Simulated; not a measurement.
# Ni2O6, r2SCAN: a self-consistent calculation at fixed positions

Program: an electronic-structure code (development build), plane waves with its own PAW datasets. The cell is a known structure type with other elements put in, then strained and with its atoms displaced. It was generated, and needn't be a real material.

## Input

Lengths are in Å, energies in eV and positions fractional. Keys for the starting density, mixing and convergence are left out.

```yaml
crystal:
  lattice:
    - [2.151822, -3.723779, -0.002885]
    - [-2.151204, 1.244781, 4.090055]
    - [-2.149392, -3.722376, -0.002684]
  atoms:
    - { symbol: Ni, position: [0.00505, 0.001488, 0.997865], spin: 2.0 }
    - { symbol: Ni, position: [0.997321, 0.488894, 0.505859], spin: 2.0 }
    - { symbol: O, position: [0.852841, 0.25972, 0.904026] }
    - { symbol: O, position: [0.164879, 0.252431, 0.245538] }
    - { symbol: O, position: [0.489943, 0.243924, 0.59867] }
    - { symbol: O, position: [0.154721, 0.747747, 0.108746] }
    - { symbol: O, position: [0.864154, 0.748638, 0.750297] }
    - { symbol: O, position: [0.502105, 0.750894, 0.423266] }
kpoints:
  mp_grid: { grid: [6, 5, 5], shift: [0.0, 0.0, 0.0] }
magnetization:
  spin_polarized: true
scf:
  occupations: { method: fermi_dirac }
hamiltonian:
  pseudopotentials: { kind: paw }
  xc: r2scan
basis:
  ecutwfc: 500
```

## Result

- Free energy: -15085.7669 eV per cell, -1885.7209 eV per atom (its zero depends on the PAW datasets)
- Energy extrapolated to zero smearing: -15085.7198 eV per cell
- Valence electrons: 72
- k-points at the start of the run: 76
- Spin: collinear
- Total spin moment of the cell: about 4.0 μB

Electrons near each atom are the smooth valence density's integral over a sphere (radii in Å: Ni 1.38, O 0.95). The spheres may overlap, only waves up to 11 Å⁻¹ are summed, and the values aren't ionic charges. The spin moments are the program's own, from other spheres that don't overlap.

| Atom | Electrons | Spin moment, μB |
|---|---|---|
| Ni 1 | 20.74 | 0.11 |
| Ni 2 | 20.85 | 0.13 |
| O 3 | 5.66 | 0.49 |
| O 4 | 5.64 | 0.51 |
| O 5 | 5.65 | 0.52 |
| O 6 | 5.61 | 0.60 |
| O 7 | 5.65 | 0.59 |
| O 8 | 5.57 | 0.58 |

Long-wave Fourier components of the smooth valence density, as its integral over the cell times exp(-iG·r), in electrons:

| h k l | d, Å | Re | Im |
|---|---|---|---|
| 0 1 0 | 4.089 | -0.24 | -1.19 |
| 1 -1 0 | 3.566 | -0.14 | -0.23 |
| 0 0 1 | 3.564 | -0.32 | 0.98 |
| 1 0 1 | 3.561 | 0.47 | 0.27 |
| 1 -1 1 | 3.185 | 28.2 | -1.67 |
| 1 0 0 | 3.183 | 28.7 | -1.02 |
| 0 1 1 | 3.182 | 27.9 | -0.13 |
| 1 -2 0 | 2.369 | 22.5 | -1.35 |
| 0 1 -1 | 2.368 | 22.2 | 0.44 |
| 1 1 1 | 2.365 | 23.0 | 0.04 |
| 1 -1 -1 | 2.151 | 12.5 | -0.52 |
| 2 -1 1 | 2.150 | 13.5 | -0.64 |
| 1 0 2 | 2.149 | 10.9 | 0.36 |
| 1 -2 1 | 2.050 | 0.37 | 1.73 |

This state isn't known to be the ground state.
